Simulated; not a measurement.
# O8As2Dy2, r2SCAN +U: a self-consistent calculation at fixed positions

Program: an electronic-structure code (development build), plane waves with its own PAW datasets. The cell is strained, with displaced atoms. It was generated, and needn't be a real material.

## Input

Lengths are in Å, energies in eV and positions fractional. Keys for the starting density, mixing and convergence are left out.

```yaml
crystal:
  lattice:
    - [-3.40308, 3.543614, 3.151211]
    - [3.36601, -3.42272, 2.974229]
    - [3.365163, 3.384802, -3.015762]
  atoms:
    - { symbol: O, position: [0.485279, 0.303016, 0.179719] }
    - { symbol: O, position: [0.060628, 0.397964, 0.28151] }
    - { symbol: O, position: [0.184396, 0.339902, 0.824714] }
    - { symbol: O, position: [0.076791, 0.746423, 0.663612] }
    - { symbol: O, position: [0.241817, 0.932604, 0.328379] }
    - { symbol: O, position: [0.667609, 0.487786, 0.823408] }
    - { symbol: O, position: [0.617683, 0.928026, 0.691419] }
    - { symbol: O, position: [0.687481, 0.853511, 0.193236] }
    - { symbol: As, position: [0.486499, 0.507811, 0.993278] }
    - { symbol: As, position: [0.266301, 0.760558, 0.499277] }
    - { symbol: Dy, position: [0.995905, 0.004934, 0.014752] }
    - { symbol: Dy, position: [0.754074, 0.254873, 0.525604] }
kpoints:
  mp_grid: { grid: [4, 4, 4], shift: [0.0, 0.5, 0.0] }
magnetization:
  spin_polarized: false
scf:
  occupations: { method: fermi_dirac }
hamiltonian:
  pseudopotentials: { kind: paw }
  xc: r2scan
  hubbard:
    projectors: atomic
    sites: [{ species: Dy, l: f, u: 7.8, j: 0.55 }]
basis:
  ecutwfc: 500
```

## Result

- Free energy: -35505.5727 eV per cell, -2958.7977 eV per atom (its zero depends on the PAW datasets)
- Energy extrapolated to zero smearing: -35505.4366 eV per cell
- Valence electrons: 118
- k-points at the start of the run: 32
- Spin: not polarised

Electrons near each atom are the smooth valence density's integral over a sphere (radii in Å: O 0.95, As 1.40, Dy 1.40). The spheres may overlap, only waves up to 11 Å⁻¹ are summed, and the values aren't ionic charges.

| Atom | Electrons |
|---|---|
| O 1 | 5.82 |
| O 2 | 5.93 |
| O 3 | 6.30 |
| O 4 | 5.95 |
| O 5 | 6.01 |
| O 6 | 5.99 |
| O 7 | 5.91 |
| O 8 | 6.03 |
| As 9 | 18.65 |
| As 10 | 17.79 |
| Dy 11 | 17.99 |
| Dy 12 | 17.91 |

Eigenvalues of the Hubbard occupation matrices (for one spin):

- Dy 11 4f: 0.01 0.01 0.51 1.00 1.00 1.00 1.00
- Dy 12 4f: 0.01 0.01 0.54 1.00 1.00 1.00 1.00

Long-wave Fourier components of the smooth valence density, as its integral over the cell times exp(-iG·r), in electrons:

| h k l | d, Å | Re | Im |
|---|---|---|---|
| 1 -1 0 | 4.852 | 0.77 | 1.95 |
| 0 0 1 | 4.801 | 0.85 | 0.77 |
| 1 0 0 | 4.678 | 1.08 | 1.20 |
| 1 0 -1 | 4.556 | 5.13 | 0.41 |
| 0 1 0 | 4.502 | 2.55 | -2.73 |
| 0 1 -1 | 4.500 | -1.37 | 3.17 |
| 1 -1 1 | 3.462 | 55.1 | 0.76 |
| 1 -1 -1 | 3.365 | 54.7 | 5.55 |
| 1 1 -1 | 3.061 | 0.15 | 0.33 |
| 2 -1 0 | 2.806 | -5.94 | 2.62 |
| 1 0 1 | 2.773 | -5.83 | 0.33 |
| 2 -1 -1 | 2.753 | -7.89 | -4.61 |
| 1 -2 1 | 2.716 | -5.10 | -8.52 |
| 0 1 1 | 2.711 | -4.35 | -8.18 |

This state isn't known to be the ground state.
